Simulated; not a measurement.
# Tl4S4, r2SCAN: a self-consistent calculation at fixed positions

Program: an electronic-structure code (development build), plane waves with its own PAW datasets. The cell is a known structure type with other elements put in, at an estimated volume, with no exact symmetry. It was generated, and needn't be a real material.

## Input

Lengths are in Å, energies in eV and positions fractional. Keys for the starting density, mixing and convergence are left out.

```yaml
crystal:
  lattice:
    - [-4.14690855, 4.116725, 3.32516482]
    - [4.08502879, -4.07788951, 3.20984672]
    - [3.89907721, 3.83005817, -3.28069872]
  atoms:
    - { symbol: Tl, position: [0.761723, 0.257491, 0.496744] }
    - { symbol: Tl, position: [0.249008, 0.752782, 0.501047] }
    - { symbol: Tl, position: [0.259358, 0.242769, 0.031106] }
    - { symbol: Tl, position: [0.7648, 0.768148, 0.012525] }
    - { symbol: S, position: [0.671612, 0.167933, 0.872459] }
    - { symbol: S, position: [0.162309, 0.287805, 0.500802] }
    - { symbol: S, position: [0.30738, 0.791448, 0.137342] }
    - { symbol: S, position: [0.811814, 0.662635, 0.506947] }
kpoints:
  mp_grid: { grid: [4, 4, 4], shift: [0.5, 0.5, 0.5] }
magnetization:
  spin_polarized: false
scf:
  occupations: { method: fermi_dirac }
  lower_state_search: "off"
hamiltonian:
  pseudopotentials: { kind: paw }
  xc: r2scan
basis:
  ecutwfc: 500
```

## Result

- Free energy: -49459.6747 eV per cell, -6182.4593 eV per atom (its zero depends on the PAW datasets)
- Energy extrapolated to zero smearing: -49459.6726 eV per cell
- Valence electrons: 76
- k-points at the start of the run: 32
- Spin: not polarised

Electrons near each atom are the smooth valence density's integral over a sphere (radii in Å: Tl 1.40, S 1.32). The spheres may overlap, only waves up to 11 Å⁻¹ are summed, and the values aren't ionic charges.

| Atom | Electrons |
|---|---|
| Tl 1 | 11.27 |
| Tl 2 | 11.28 |
| Tl 3 | 11.17 |
| Tl 4 | 11.17 |
| S 5 | 5.19 |
| S 6 | 5.18 |
| S 7 | 5.21 |
| S 8 | 5.22 |

Long-wave Fourier components of the smooth valence density, as its integral over the cell times exp(-iG·r), in electrons:

| h k l | d, Å | Re | Im |
|---|---|---|---|
| 1 -1 0 | 5.807 | -3.36 | -0.71 |
| 0 0 1 | 5.457 | -3.20 | -2.91 |
| 1 0 -1 | 5.098 | 0.08 | 0.09 |
| 1 0 0 | 5.071 | 1.49 | 0.04 |
| 0 1 -1 | 5.018 | 3.03 | 0.30 |
| 0 1 0 | 5.010 | 1.28 | -0.17 |
| 1 -1 -1 | 3.986 | 24.7 | 1.91 |
| 1 -1 1 | 3.967 | 25.0 | -2.11 |
| 1 1 -1 | 3.267 | -18.0 | 3.60 |
| 2 -1 -1 | 3.218 | -6.53 | -0.27 |
| 2 -1 0 | 3.207 | 6.78 | 0.16 |
| 1 -2 0 | 3.160 | -5.40 | 1.63 |
| 1 -2 1 | 3.158 | 10.8 | -2.39 |
| 1 0 -2 | 3.083 | 10.3 | 1.29 |

This state isn't known to be the ground state.
